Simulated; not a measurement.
# Y2Co2AlP, a composed functional: a self-consistent calculation at fixed positions

Program: an electronic-structure code (development build), plane waves with its own PAW datasets. The cell is a known structure type with other elements put in, at an estimated volume. It was generated, and needn't be a real material.

## Input

Lengths are in Å, energies in eV and positions fractional. Keys for the starting density, mixing and convergence are left out.

```yaml
crystal:
  lattice:
    - [-2.086865, 3.098818, 4.45679]
    - [4.173729, 0.0, 0.0]
    - [2.086865, 3.098818, -4.45679]
  atoms:
    - { symbol: "Y", position: [0.19023, 0.69023, 0.80977] }
    - { symbol: "Y", position: [0.80977, 0.30977, 0.19023] }
    - { symbol: Co, position: [0.292, 0.0, 0.292] }
    - { symbol: Co, position: [0.708, 0.0, 0.708] }
    - { symbol: Al, position: [0.5, 0.5, 0.5] }
    - { symbol: P, position: [0.0, 0.0, 0.0] }
kpoints:
  mp_grid: { grid: [4, 5, 4], shift: [0.0, 0.5, 0.0] }
magnetization:
  spin_polarized: false
scf:
  occupations: { method: fermi_dirac, width: 0.0272 }
  lower_state_search: "off"
hamiltonian:
  pseudopotentials: { kind: paw }
  xc: { exchange: { slater: 0.33, pbe: 0.67 }, correlation: pbesol }
basis:
  ecutwfc: 420
```

## Result

- Free energy: -19088.5175 eV per cell, -3181.4196 eV per atom (its zero depends on the PAW datasets)
- Energy extrapolated to zero smearing: -19088.5089 eV per cell
- Valence electrons: 64
- k-points at the start of the run: 27
- Spin: not polarised

Electrons near each atom are the smooth valence density's integral over a sphere (radii in Å: Y 1.40, Co 1.39, Al 1.40, P 1.39). The spheres may overlap, only waves up to 11 Å⁻¹ are summed, and the values aren't ionic charges.

| Atom | Electrons |
|---|---|
| Y 1 | 8.87 |
| Y 2 | 8.87 |
| Co 3 | 17.39 |
| Co 4 | 17.39 |
| Al 5 | 2.21 |
| P 6 | 6.79 |

Long-wave Fourier components of the smooth valence density, as its integral over the cell times exp(-iG·r), in electrons:

| h k l | d, Å | Re | Im |
|---|---|---|---|
| 0 0 1 | 5.088 | -0.17 | 0.00 |
| 1 0 0 | 5.088 | -0.17 | 0.00 |
| 1 0 -1 | 4.457 | 23.4 | 0.00 |
| 0 1 0 | 3.780 | 24.8 | 0.00 |
| 1 -1 -1 | 3.780 | 24.8 | 0.00 |
| 0 1 1 | 3.462 | -16.0 | 0.00 |
| 1 -1 0 | 3.462 | -16.0 | 0.00 |
| 1 0 1 | 3.099 | -8.88 | 0.00 |
| 0 1 -1 | 2.734 | 2.38 | 0.00 |
| 1 1 0 | 2.734 | 2.38 | 0.00 |
| 1 -1 -2 | 2.734 | 2.38 | 0.00 |
| 2 -1 -1 | 2.734 | 2.38 | 0.00 |
| 1 0 -2 | 2.679 | -13.2 | 0.00 |
| 2 0 -1 | 2.679 | -13.2 | 0.00 |

This state isn't known to be the ground state.
